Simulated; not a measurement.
# V2F8Na2, r2SCAN: a self-consistent calculation at fixed positions

Program: an electronic-structure code (development build), plane waves with its own PAW datasets. The cell is a known structure type with other elements put in, at an estimated volume. It was generated, and needn't be a real material.

## Input

Lengths are in Å, energies in eV and positions fractional. Keys for the starting density, mixing and convergence are left out.

```yaml
crystal:
  lattice:
    - [0.0, 5.54771876, 0.0]
    - [5.54771876, 0.0, 0.0]
    - [2.77385887, 2.77385887, -5.33942257]
  atoms:
    - { symbol: V, position: [0.5, 0.0, 0.0] }
    - { symbol: V, position: [0.0, 0.5, 0.0] }
    - { symbol: F, position: [0.8043, 0.3043, 0.752] }
    - { symbol: F, position: [0.3043, 0.4437, 0.752] }
    - { symbol: F, position: [0.4437, 0.9437, 0.752] }
    - { symbol: F, position: [0.9437, 0.8043, 0.752] }
    - { symbol: F, position: [0.6957, 0.5563, 0.248] }
    - { symbol: F, position: [0.1957, 0.6957, 0.248] }
    - { symbol: F, position: [0.0563, 0.1957, 0.248] }
    - { symbol: F, position: [0.5563, 0.0563, 0.248] }
    - { symbol: Na, position: [0.25, 0.25, 0.5] }
    - { symbol: Na, position: [0.75, 0.75, 0.5] }
kpoints:
  mp_grid: { grid: [4, 4, 4], shift: [0.0, 0.0, 0.5] }
magnetization:
  spin_polarized: false
scf:
  occupations: { method: fermi_dirac }
  lower_state_search: "off"
hamiltonian:
  pseudopotentials: { kind: paw }
  xc: r2scan
basis:
  ecutwfc: 500
```

## Result

- Free energy: -15299.0034 eV per cell, -1274.9169 eV per atom (its zero depends on the PAW datasets)
- Energy extrapolated to zero smearing: -15298.8306 eV per cell
- Valence electrons: 100
- k-points at the start of the run: 11
- Spin: not polarised

Electrons near each atom are the smooth valence density's integral over a sphere (radii in Å: V 1.40, F 0.96, Na 1.40). The spheres may overlap, only waves up to 11 Å⁻¹ are summed, and the values aren't ionic charges.

| Atom | Electrons |
|---|---|
| V 1 | 12.29 |
| V 2 | 12.29 |
| F 3 | 6.71 |
| F 4 | 6.71 |
| F 5 | 6.71 |
| F 6 | 6.71 |
| F 7 | 6.71 |
| F 8 | 6.71 |
| F 9 | 6.71 |
| F 10 | 6.71 |
| Na 11 | 8.26 |
| Na 12 | 8.26 |

Long-wave Fourier components of the smooth valence density, as its integral over the cell times exp(-iG·r), in electrons:

| h k l | d, Å | Re | Im |
|---|---|---|---|
| 0 0 1 | 5.339 | 6.22 | 0.00 |
| 1 -1 0 | 3.923 | -13.2 | 0.00 |
| 1 1 1 | 3.923 | -13.2 | 0.00 |
| 1 -1 1 | 3.161 | -30.5 | 0.00 |
| 1 -1 -1 | 3.161 | -30.5 | 0.00 |
| 1 1 0 | 3.161 | -30.5 | 0.00 |
| 1 1 2 | 3.161 | -30.5 | 0.00 |
| 0 2 1 | 2.774 | 1.34 | 0.00 |
| 2 0 1 | 2.774 | 1.34 | 0.00 |
| 0 0 2 | 2.670 | -13.3 | 0.00 |
| 0 2 0 | 2.462 | 1.40 | 0.00 |
| 0 2 2 | 2.462 | 1.40 | 0.00 |
| 2 0 0 | 2.462 | 1.40 | 0.00 |
| 2 0 2 | 2.462 | 1.40 | 0.00 |

This state isn't known to be the ground state.
